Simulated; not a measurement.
# Ba4Zn2P4, r2SCAN: a self-consistent calculation at fixed positions

Program: an electronic-structure code (development build), plane waves with its own PAW datasets. The cell is strained, with displaced atoms. It was generated, and needn't be a real material.

## Input

Lengths are in Å, energies in eV and positions fractional. Keys for the starting density, mixing and convergence are left out.

```yaml
crystal:
  lattice:
    - [0.01381, -0.068607, 6.762081]
    - [6.40827, -0.109966, 0.014612]
    - [3.090552, 6.297603, -3.444157]
  atoms:
    - { symbol: Ba, position: [0.395708, 0.777592, 0.774191] }
    - { symbol: Ba, position: [0.6284, 0.16099, 0.279602] }
    - { symbol: Ba, position: [0.142527, 0.526097, 0.270564] }
    - { symbol: Ba, position: [0.84297, 0.391479, 0.716549] }
    - { symbol: Zn, position: [0.302412, 0.947978, 0.028064] }
    - { symbol: Zn, position: [0.772301, 0.989726, 0.005557] }
    - { symbol: P, position: [0.133172, 0.132285, 0.185877] }
    - { symbol: P, position: [0.902892, 0.970318, 0.761996] }
    - { symbol: P, position: [0.398578, 0.288041, 0.784234] }
    - { symbol: P, position: [0.595562, 0.708705, 0.185828] }
kpoints:
  mp_grid: { grid: [3, 3, 3], shift: [0.5, 0.5, 0.5] }
magnetization:
  spin_polarized: false
scf:
  occupations: { method: gaussian, width: 0.0479 }
  lower_state_search: "off"
hamiltonian:
  pseudopotentials: { kind: paw }
  xc: r2scan
basis:
  ecutwfc: 500
```

## Result

- Free energy: -33553.1280 eV per cell, -3355.3128 eV per atom (its zero depends on the PAW datasets)
- Energy extrapolated to zero smearing: -33553.1280 eV per cell
- Valence electrons: 84
- k-points at the start of the run: 14
- Spin: not polarised

Electrons near each atom are the smooth valence density's integral over a sphere (radii in Å: Ba 1.40, Zn 1.40, P 1.39). The spheres may overlap, only waves up to 11 Å⁻¹ are summed, and the values aren't ionic charges.

| Atom | Electrons |
|---|---|
| Ba 1 | 7.47 |
| Ba 2 | 7.43 |
| Ba 3 | 7.42 |
| Ba 4 | 7.52 |
| Zn 5 | 11.77 |
| Zn 6 | 11.40 |
| P 7 | 4.55 |
| P 8 | 4.66 |
| P 9 | 4.52 |
| P 10 | 4.94 |

Long-wave Fourier components of the smooth valence density, as its integral over the cell times exp(-iG·r), in electrons:

| h k l | d, Å | Re | Im |
|---|---|---|---|
| 0 0 1 | 6.314 | 23.3 | -1.62 |
| 1 0 -1 | 6.014 | 0.12 | -2.12 |
| 1 0 0 | 5.909 | -4.79 | 0.84 |
| 0 1 0 | 5.793 | 18.0 | -0.53 |
| 0 1 1 | 5.636 | 20.1 | 4.84 |
| 1 1 0 | 4.659 | 2.19 | -1.34 |
| 1 -1 -1 | 4.641 | -0.93 | 1.93 |
| 1 1 -1 | 3.821 | -6.55 | -8.36 |
| 1 -1 0 | 3.758 | -10.7 | 6.95 |
| 1 -1 -2 | 3.722 | 6.17 | -0.28 |
| 1 1 1 | 3.680 | 7.23 | 3.46 |
| 1 0 -2 | 3.608 | 0.04 | 2.52 |
| 0 1 -1 | 3.574 | 20.6 | 6.67 |
| 1 0 1 | 3.540 | -5.83 | -1.05 |

This state isn't known to be the ground state.
